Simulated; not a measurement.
# O8La4PdLi, a composed functional: a self-consistent calculation at fixed positions

Program: an electronic-structure code (development build), plane waves with its own PAW datasets. The cell is a known structure type with other elements put in, at an estimated volume. It was generated, and needn't be a real material.

## Input

Lengths are in Å, energies in eV and positions fractional. Keys for the starting density, mixing and convergence are left out.

```yaml
crystal:
  lattice:
    - [-5.768475, 0.0, 0.0]
    - [0.0, -5.762375, 0.0]
    - [0.0, 2.881187, 6.233472]
  atoms:
    - { symbol: O, position: [0.747, 0.7532, 0.0] }
    - { symbol: O, position: [0.253, 0.2468, 0.0] }
    - { symbol: O, position: [0.747, 0.2468, 0.0] }
    - { symbol: O, position: [0.253, 0.7532, 0.0] }
    - { symbol: La, position: [0.0, 0.14907, 0.29814] }
    - { symbol: La, position: [0.0, 0.85093, 0.70186] }
    - { symbol: La, position: [0.5, 0.35036, 0.70072] }
    - { symbol: La, position: [0.5, 0.64964, 0.29928] }
    - { symbol: Pd, position: [0.5, 0.0, 0.0] }
    - { symbol: O, position: [0.7508, 0.0, 0.5] }
    - { symbol: O, position: [0.2492, 0.5, 0.5] }
    - { symbol: O, position: [0.2492, 0.0, 0.5] }
    - { symbol: O, position: [0.7508, 0.5, 0.5] }
    - { symbol: Li, position: [0.0, 0.5, 0.0] }
kpoints:
  mp_grid: { grid: [3, 4, 3], shift: [0.0, 0.0, 0.0] }
magnetization:
  spin_polarized: false
scf:
  occupations: { method: tetrahedron }
  lower_state_search: "off"
hamiltonian:
  pseudopotentials: { kind: paw }
  xc: { exchange: { b88: 0.89, slater: 0.11 }, correlation: pbe }
basis:
  ecutwfc: 420
```

## Result

- Free energy: -36704.2956 eV per cell, -2621.7354 eV per atom (its zero depends on the PAW datasets)
- Valence electrons: 113
- k-points at the start of the run: 14
- Spin: not polarised

Electrons near each atom are the smooth valence density's integral over a sphere (radii in Å: O 0.95, La 1.40, Pd 1.40, Li 1.40). The spheres may overlap, only waves up to 11 Å⁻¹ are summed, and the values aren't ionic charges.

| Atom | Electrons |
|---|---|
| O 1 | 5.60 |
| O 2 | 5.60 |
| O 3 | 5.60 |
| O 4 | 5.60 |
| La 5 | 8.27 |
| La 6 | 8.27 |
| La 7 | 8.27 |
| La 8 | 8.27 |
| Pd 9 | 17.61 |
| O 10 | 5.69 |
| O 11 | 5.69 |
| O 12 | 5.69 |
| O 13 | 5.69 |
| Li 14 | 3.13 |

Long-wave Fourier components of the smooth valence density, as its integral over the cell times exp(-iG·r), in electrons:

| h k l | d, Å | Re | Im |
|---|---|---|---|
| 0 0 1 | 6.234 | 8.21 | 0.00 |
| 1 0 0 | 5.769 | -13.6 | 0.00 |
| 0 1 0 | 5.231 | 13.4 | 0.00 |
| 0 1 -1 | 5.231 | 13.4 | 0.00 |
| 1 0 1 | 4.234 | -12.3 | 0.00 |
| 1 0 -1 | 4.234 | -12.3 | 0.00 |
| 1 1 0 | 3.875 | -1.91 | 0.00 |
| 1 1 -1 | 3.875 | -1.91 | 0.00 |
| 1 -1 0 | 3.875 | -1.91 | 0.00 |
| 1 -1 1 | 3.875 | -1.91 | 0.00 |
| 0 1 1 | 3.371 | 10.8 | 0.00 |
| 0 1 -2 | 3.371 | 10.8 | 0.00 |
| 0 0 2 | 3.117 | 36.7 | 0.00 |
| 1 1 1 | 2.910 | -27.7 | 0.00 |

This state isn't known to be the ground state.
